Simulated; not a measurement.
# La2N2, PBE: a self-consistent calculation at fixed positions

Program: an electronic-structure code (development build), plane waves with its own PAW datasets. The cell is strained, with displaced atoms. It was generated, and needn't be a real material.

## Input

Lengths are in Å, energies in eV and positions fractional. Keys for the starting density, mixing and convergence are left out.

```yaml
crystal:
  lattice:
    - [-2.642481, 5.247256, 2.581338]
    - [2.620053, -0.024997, 2.608903]
    - [2.596746, 2.601606, -0.001691]
  atoms:
    - { symbol: La, position: [0.995686, 0.999809, 0.988944] }
    - { symbol: La, position: [0.499969, 0.508662, 0.992704] }
    - { symbol: "N", position: [0.253508, 0.756279, 0.509616] }
    - { symbol: "N", position: [0.750641, 0.228834, 0.500513] }
kpoints:
  mp_grid: { grid: [3, 6, 6], shift: [0.0, 0.0, 0.5] }
magnetization:
  spin_polarized: false
scf:
  occupations: { method: fermi_dirac }
  lower_state_search: "off"
hamiltonian:
  pseudopotentials: { kind: paw }
  xc: pbe
basis:
  ecutwfc: 420
```

## Result

- Free energy: -13273.2176 eV per cell, -3318.3044 eV per atom (its zero depends on the PAW datasets)
- Energy extrapolated to zero smearing: -13273.2097 eV per cell
- Valence electrons: 32
- k-points at the start of the run: 54
- Spin: not polarised

Electrons near each atom are the smooth valence density's integral over a sphere (radii in Å: La 1.40, N 1.02). The spheres may overlap, only waves up to 11 Å⁻¹ are summed, and the values aren't ionic charges.

| Atom | Electrons |
|---|---|
| La 1 | 8.32 |
| La 2 | 8.32 |
| N 3 | 4.75 |
| N 4 | 4.77 |

Long-wave Fourier components of the smooth valence density, as its integral over the cell times exp(-iG·r), in electrons:

| h k l | d, Å | Re | Im |
|---|---|---|---|
| 1 0 0 | 6.037 | -0.09 | 0.22 |
| 0 1 0 | 3.155 | 0.66 | 0.27 |
| 1 0 1 | 3.148 | 0.27 | 0.20 |
| 0 1 1 | 3.143 | -0.88 | 0.34 |
| 1 -1 0 | 3.040 | 1.18 | 0.78 |
| 2 0 0 | 3.018 | 1.10 | 0.42 |
| 0 0 1 | 3.004 | 1.07 | 0.71 |
| 1 1 1 | 3.001 | 1.10 | 0.35 |
| 2 0 1 | 2.619 | 12.5 | 0.14 |
| 1 -1 -1 | 2.614 | 12.4 | -0.28 |
| 1 1 0 | 2.603 | 12.3 | 0.14 |
| 2 -1 0 | 2.419 | -0.38 | 0.02 |
| 1 0 -1 | 2.386 | -0.11 | 0.00 |
| 2 1 1 | 2.386 | 0.70 | 0.33 |

This state isn't known to be the ground state.
